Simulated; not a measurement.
# TaSe2, r2SCAN: a self-consistent calculation at fixed positions

Program: an electronic-structure code (development build), plane waves with its own PAW datasets. The cell matches entry 2106934 of the Crystallography Open Database, at 1.017 times its volume per atom.

## Input

Lengths are in Å, energies in eV and positions fractional. Keys for the starting density, mixing and convergence are left out.

```yaml
crystal:
  lattice:
    - [-3.439881, 0.0, 0.0]
    - [1.71994, 0.0, 12.237671]
    - [1.71994, 3.001475, 0.0]
  atoms:
    - { symbol: Ta, position: [0.0, 0.0, 0.0] }
    - { symbol: Se, position: [0.26563, 0.86326, 0.668] }
    - { symbol: Se, position: [0.40237, 0.13674, 0.668] }
kpoints:
  mp_grid: { grid: [6, 2, 6], shift: [0.0, 0.5, 0.0] }
magnetization:
  spin_polarized: false
scf:
  occupations: { method: gaussian, width: 0.0666 }
  lower_state_search: "off"
hamiltonian:
  pseudopotentials: { kind: paw }
  xc: r2scan
basis:
  ecutwfc: 500
```

## Result

- Free energy: -20903.2936 eV per cell, -6967.7645 eV per atom (its zero depends on the PAW datasets)
- Energy extrapolated to zero smearing: -20903.2882 eV per cell
- Valence electrons: 45
- k-points at the start of the run: 21
- Spin: not polarised

Electrons near each atom are the smooth valence density's integral over a sphere (radii in Å: Ta 1.40, Se 1.40). The spheres may overlap, only waves up to 11 Å⁻¹ are summed, and the values aren't ionic charges.

| Atom | Electrons |
|---|---|
| Ta 1 | 11.23 |
| Se 2 | 15.17 |
| Se 3 | 15.17 |

Long-wave Fourier components of the smooth valence density, as the integral over the cell of the density times exp(-iG·r), in electrons:

| h k l | d, Å | Re | Im |
|---|---|---|---|
| 0 1 0 | 12.238 | 32.7 | 0.00 |
| 0 2 0 | 6.119 | 6.48 | 0.00 |
| 0 3 0 | 4.079 | -12.9 | 0.00 |
| 0 4 0 | 3.059 | -14.5 | 0.00 |
| 0 0 1 | 3.002 | -4.23 | 19.0 |
| 1 0 0 | 2.963 | -3.48 | -17.0 |
| 1 0 -1 | 2.963 | -3.48 | 17.0 |
| 1 -1 0 | 2.963 | -3.48 | -17.0 |
| 1 -1 -1 | 2.963 | -3.48 | 17.0 |
| 0 1 1 | 2.915 | -0.60 | 12.2 |
| 0 1 -1 | 2.915 | -0.60 | -12.2 |
| 1 1 0 | 2.803 | 3.05 | -5.03 |
| 1 1 -1 | 2.803 | 3.05 | 5.03 |
| 1 -2 0 | 2.803 | 3.05 | -5.03 |

This state isn't known to be the ground state.
